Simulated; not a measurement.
# As2LaRb, r2SCAN: a self-consistent calculation at fixed positions

Program: an electronic-structure code (development build), plane waves with its own PAW datasets. The cell is a known structure type with other elements put in, at an estimated volume. It was generated, and needn't be a real material.

## Input

Lengths are in Å, energies in eV and positions fractional. Keys for the starting density, mixing and convergence are left out.

```yaml
crystal:
  lattice:
    - [2.086301, 3.613578, 0.0]
    - [-2.086301, 3.613578, 0.0]
    - [0.0, -2.409052, 7.684719]
  atoms:
    - { symbol: As, position: [0.2337, 0.2337, 0.7011] }
    - { symbol: As, position: [0.7663, 0.7663, 0.2989] }
    - { symbol: La, position: [0.5, 0.5, 0.5] }
    - { symbol: Rb, position: [0.0, 0.0, 0.0] }
kpoints:
  mp_grid: { grid: [5, 5, 3], shift: [0.0, 0.0, 0.0] }
magnetization:
  spin_polarized: false
scf:
  occupations: { method: fermi_dirac }
  lower_state_search: "off"
hamiltonian:
  pseudopotentials: { kind: paw }
  xc: r2scan
basis:
  ecutwfc: 500
```

## Result

- Free energy: -19274.2770 eV per cell, -4818.5692 eV per atom (its zero depends on the PAW datasets)
- Energy extrapolated to zero smearing: -19274.2135 eV per cell
- Valence electrons: 50
- k-points at the start of the run: 24
- Spin: not polarised

Electrons near each atom are the smooth valence density's integral over a sphere (radii in Å: As 1.40, La 1.40, Rb 1.40). The spheres may overlap, only waves up to 11 Å⁻¹ are summed, and the values aren't ionic charges.

| Atom | Electrons |
|---|---|
| As 1 | 14.12 |
| As 2 | 14.12 |
| La 3 | 8.37 |
| Rb 4 | 7.51 |

Long-wave Fourier components of the smooth valence density, as its integral over the cell times exp(-iG·r), in electrons:

| h k l | d, Å | Re | Im |
|---|---|---|---|
| 0 0 1 | 7.685 | -9.95 | 0.00 |
| 0 0 2 | 3.842 | -7.97 | 0.00 |
| 0 1 0 | 3.570 | 2.23 | 0.00 |
| 1 0 0 | 3.570 | 2.23 | 0.00 |
| 1 1 -1 | 3.570 | 2.23 | 0.00 |
| 0 1 -1 | 3.448 | -11.7 | 0.00 |
| 1 0 -1 | 3.448 | -11.7 | 0.00 |
| 1 1 0 | 3.448 | -11.7 | 0.00 |
| 0 1 1 | 3.062 | 27.2 | 0.00 |
| 1 0 1 | 3.062 | 27.2 | 0.00 |
| 1 1 -2 | 3.062 | 27.2 | 0.00 |
| 0 1 -2 | 2.844 | 9.79 | 0.00 |
| 1 0 -2 | 2.844 | 9.79 | 0.00 |
| 1 1 1 | 2.844 | 9.79 | 0.00 |

This state isn't known to be the ground state.
